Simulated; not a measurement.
# Ru4Pr2Ge4, PBE: a self-consistent calculation at fixed positions

Program: an electronic-structure code (development build), plane waves with its own PAW datasets. The cell matches entry 1538019 of the Crystallography Open Database, at 1.008 times its volume per atom.

## Input

Lengths are in Å, energies in eV and positions fractional. Keys for the starting density, mixing and convergence are left out.

```yaml
crystal:
  lattice:
    - [0.0, 4.27485593, 0.0]
    - [2.13742796, -2.13742796, 5.02493621]
    - [-4.27485593, 0.0, 10.04987241]
  atoms:
    - { symbol: Ru, position: [0.125, 0.25, 0.625] }
    - { symbol: Ru, position: [0.625, 0.25, 0.125] }
    - { symbol: Ru, position: [0.375, 0.75, 0.875] }
    - { symbol: Ru, position: [0.875, 0.75, 0.375] }
    - { symbol: Pr, position: [0.0, 0.0, 0.0] }
    - { symbol: Pr, position: [0.5, 0.0, 0.5] }
    - { symbol: Ge, position: [0.1875, 0.375, 0.1875] }
    - { symbol: Ge, position: [0.6875, 0.375, 0.6875] }
    - { symbol: Ge, position: [0.3125, 0.625, 0.3125] }
    - { symbol: Ge, position: [0.8125, 0.625, 0.8125] }
kpoints:
  mp_grid: { grid: [5, 5, 3], shift: [0.0, 0.5, 0.5] }
magnetization:
  spin_polarized: true
scf:
  occupations: { method: gaussian, width: 0.0142 }
hamiltonian:
  pseudopotentials: { kind: paw }
  xc: pbe
basis:
  ecutwfc: 420
```

## Result

- Free energy: -54569.9812 eV per cell, -5456.9981 eV per atom (its zero depends on the PAW datasets)
- Energy extrapolated to zero smearing: -54569.9802 eV per cell
- Valence electrons: 146
- k-points at the start of the run: 38 (the crystal's symmetry wasn't imposed)
- Spin: collinear
- Total spin moment of the cell: about 4.2 μB

Electrons near each atom are the smooth valence density's integral over a sphere (radii in Å: Ru 1.40, Pr 1.40, Ge 1.40). The spheres may overlap, only waves up to 11 Å⁻¹ are summed, and the values aren't ionic charges. The spin moments are the program's own, from other spheres that don't overlap.

| Atom | Electrons | Spin moment, μB |
|---|---|---|
| Ru 1 | 15.30 | -0.09 |
| Ru 2 | 15.30 | -0.10 |
| Ru 3 | 15.30 | -0.10 |
| Ru 4 | 15.30 | -0.09 |
| Pr 5 | 10.39 | 2.10 |
| Pr 6 | 10.39 | 2.10 |
| Ge 7 | 13.43 | 0.00 |
| Ge 8 | 13.43 | 0.00 |
| Ge 9 | 13.43 | 0.00 |
| Ge 10 | 13.43 | 0.00 |

Long-wave Fourier components of the smooth valence density, as its integral over the cell times exp(-iG·r), in electrons:

| h k l | d, Å | Re | Im |
|---|---|---|---|
| 0 1 2 | 5.025 | -34.6 | 0.00 |
| 1 0 1 | 3.934 | -15.9 | 0.00 |
| 1 -1 -1 | 3.934 | -15.9 | 0.00 |
| 0 1 0 | 3.934 | -15.9 | 0.00 |
| 0 0 2 | 3.934 | -15.9 | 0.00 |
| 1 0 -1 | 3.023 | 11.2 | 0.00 |
| 1 -1 1 | 3.023 | 11.2 | 0.00 |
| 1 1 3 | 2.637 | 34.4 | 0.00 |
| 0 2 2 | 2.637 | 34.4 | 0.00 |
| 1 -2 -3 | 2.637 | 34.4 | 0.00 |
| 0 1 4 | 2.637 | 34.4 | 0.00 |
| 1 1 1 | 2.590 | 42.0 | 0.00 |
| 1 -1 -3 | 2.590 | 42.0 | 0.00 |
| 1 -2 -1 | 2.590 | 42.0 | 0.00 |

This state isn't known to be the ground state. An open f shell has many self-consistent states, and a run often ends in a higher one.
